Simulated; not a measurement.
# Rb2Te6V2, PBE: a self-consistent calculation at fixed positions

Program: an electronic-structure code (development build), plane waves with its own PAW datasets. The cell is a known structure type with other elements put in, at an estimated volume. It was generated, and needn't be a real material.

## Input

Lengths are in Å, energies in eV and positions fractional. Keys for the starting density, mixing and convergence are left out.

```yaml
crystal:
  lattice:
    - [7.3283, 0.0, 0.0]
    - [-3.66415, 6.346499, 0.0]
    - [0.0, 0.0, 6.220377]
  atoms:
    - { symbol: Rb, position: [0.3333, 0.6667, 0.75] }
    - { symbol: Rb, position: [0.6666, 0.3333, 0.25] }
    - { symbol: Te, position: [0.164, 0.328, 0.25] }
    - { symbol: Te, position: [0.836, 0.164, 0.75] }
    - { symbol: Te, position: [0.672, 0.836, 0.25] }
    - { symbol: Te, position: [0.836, 0.672, 0.75] }
    - { symbol: Te, position: [0.164, 0.836, 0.25] }
    - { symbol: Te, position: [0.328, 0.164, 0.75] }
    - { symbol: V, position: [0.0, 0.0, 0.0] }
    - { symbol: V, position: [0.0, 0.0, 0.5] }
kpoints:
  mp_grid: { grid: [3, 3, 3], shift: [0.0, 0.0, 0.5] }
magnetization:
  spin_polarized: false
scf:
  occupations: { method: fermi_dirac, width: 0.0125 }
  lower_state_search: "off"
hamiltonian:
  pseudopotentials: { kind: paw }
  xc: pbe
basis:
  ecutwfc: 420
```

## Result

- Free energy: -54243.1288 eV per cell, -5424.3129 eV per atom (its zero depends on the PAW datasets)
- Energy extrapolated to zero smearing: -54243.1205 eV per cell
- Valence electrons: 140
- k-points at the start of the run: 8
- Spin: not polarised

Electrons near each atom are the smooth valence density's integral over a sphere (radii in Å: Rb 1.40, Te 1.40, V 1.40). The spheres may overlap, only waves up to 11 Å⁻¹ are summed, and the values aren't ionic charges.

| Atom | Electrons |
|---|---|
| Rb 1 | 7.47 |
| Rb 2 | 7.47 |
| Te 3 | 14.19 |
| Te 4 | 14.19 |
| Te 5 | 14.19 |
| Te 6 | 14.19 |
| Te 7 | 14.19 |
| Te 8 | 14.19 |
| V 9 | 12.45 |
| V 10 | 12.45 |

Long-wave Fourier components of the smooth valence density, as its integral over the cell times exp(-iG·r), in electrons:

| h k l | d, Å | Re | Im |
|---|---|---|---|
| 0 1 0 | 6.346 | 31.5 | 0.00 |
| 1 0 0 | 6.346 | 31.4 | 0.00 |
| 1 -1 0 | 6.346 | 31.4 | 0.00 |
| 0 1 1 | 4.442 | 9.98 | 0.00 |
| 0 1 -1 | 4.442 | -9.98 | 0.00 |
| 1 0 1 | 4.442 | -9.98 | 0.00 |
| 1 0 -1 | 4.442 | 9.98 | 0.00 |
| 1 -1 1 | 4.442 | 9.98 | 0.00 |
| 1 -1 -1 | 4.442 | -9.98 | 0.00 |
| 1 1 0 | 3.664 | 7.22 | 0.00 |
| 1 -2 0 | 3.664 | 7.22 | 0.00 |
| 2 -1 0 | 3.664 | 7.22 | 0.01 |
| 0 2 0 | 3.173 | -16.6 | 0.00 |
| 2 0 0 | 3.173 | -16.6 | 0.00 |

This state isn't known to be the ground state.
